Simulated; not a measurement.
# S8Na4As4, a composed functional: a self-consistent calculation at fixed positions

Program: an electronic-structure code (development build), plane waves with its own PAW datasets. The cell is a known structure type with other elements put in, at an estimated volume, with no exact symmetry. It was generated, and needn't be a real material.

## Input

Lengths are in Å, energies in eV and positions fractional. Keys for the starting density, mixing and convergence are left out.

```yaml
crystal:
  lattice:
    - [4.42640754, -0.17171325, 4.41080729]
    - [-0.02944154, 11.38834915, -0.43890051]
    - [-3.76821806, -0.1511841, 4.20224343]
  atoms:
    - { symbol: S, position: [0.591153, 0.131692, 0.240833] }
    - { symbol: S, position: [0.404491, 0.621016, 0.269014] }
    - { symbol: S, position: [0.408955, 0.876018, 0.772364] }
    - { symbol: S, position: [0.601456, 0.382762, 0.728611] }
    - { symbol: Na, position: [0.514061, 0.120917, 0.732121] }
    - { symbol: Na, position: [0.493086, 0.622509, 0.776545] }
    - { symbol: Na, position: [0.48841, 0.870857, 0.277678] }
    - { symbol: Na, position: [0.504756, 0.37781, 0.225651] }
    - { symbol: S, position: [0.027475, 0.157394, 0.618383] }
    - { symbol: S, position: [0.985862, 0.662104, 0.867537] }
    - { symbol: S, position: [0.976078, 0.84089, 0.349483] }
    - { symbol: S, position: [0.019064, 0.340814, 0.14082] }
    - { symbol: As, position: [0.960114, 0.144991, 0.219946] }
    - { symbol: As, position: [0.046432, 0.637655, 0.281867] }
    - { symbol: As, position: [0.03943, 0.859106, 0.784427] }
    - { symbol: As, position: [0.972071, 0.362797, 0.727235] }
kpoints:
  mp_grid: { grid: [3, 2, 3], shift: [0.5, 0.0, 0.0] }
magnetization:
  spin_polarized: false
scf:
  occupations: { method: fermi_dirac, width: 0.0484 }
  lower_state_search: "off"
hamiltonian:
  pseudopotentials: { kind: paw }
  xc: { exchange: { b88: 0.12, rpw86: 0.88 }, correlation: lda }
basis:
  ecutwfc: 420
```

## Result

- Free energy: -33182.1914 eV per cell, -2073.8870 eV per atom (its zero depends on the PAW datasets)
- Energy extrapolated to zero smearing: -33182.1914 eV per cell
- Valence electrons: 144
- k-points at the start of the run: 10
- Spin: not polarised

Electrons near each atom are the smooth valence density's integral over a sphere (radii in Å: S 1.32, Na 1.40, As 1.40). The spheres may overlap, only waves up to 11 Å⁻¹ are summed, and the values aren't ionic charges.

| Atom | Electrons |
|---|---|
| S 1 | 5.34 |
| S 2 | 5.37 |
| S 3 | 5.34 |
| S 4 | 5.31 |
| Na 5 | 8.23 |
| Na 6 | 8.23 |
| Na 7 | 8.22 |
| Na 8 | 8.23 |
| S 9 | 5.33 |
| S 10 | 5.34 |
| S 11 | 5.27 |
| S 12 | 5.36 |
| As 13 | 14.03 |
| As 14 | 13.92 |
| As 15 | 13.89 |
| As 16 | 13.84 |

Long-wave Fourier components of the smooth valence density, as the integral over the cell of the density times exp(-iG·r), in electrons:

| h k l | d, Å | Re | Im |
|---|---|---|---|
| 0 1 0 | 11.364 | -1.25 | 0.12 |
| 1 0 0 | 6.233 | 22.0 | -1.53 |
| 0 2 0 | 5.682 | -17.0 | 0.18 |
| 0 0 1 | 5.631 | 0.73 | -0.77 |
| 1 -1 0 | 5.593 | -16.7 | 1.46 |
| 1 1 0 | 5.345 | 15.8 | 0.24 |
| 0 1 -1 | 5.151 | -1.48 | 0.08 |
| 0 1 1 | 4.947 | -2.97 | 0.73 |
| 1 -2 0 | 4.316 | -16.4 | -0.46 |
| 1 0 1 | 4.287 | 0.32 | -0.06 |
| 1 -1 1 | 4.116 | 15.1 | -0.53 |
| 0 2 -1 | 4.105 | 20.4 | -1.03 |
| 1 2 0 | 4.091 | -15.4 | 0.63 |
| 1 0 -1 | 4.077 | 0.89 | 0.37 |

This state isn't known to be the ground state.
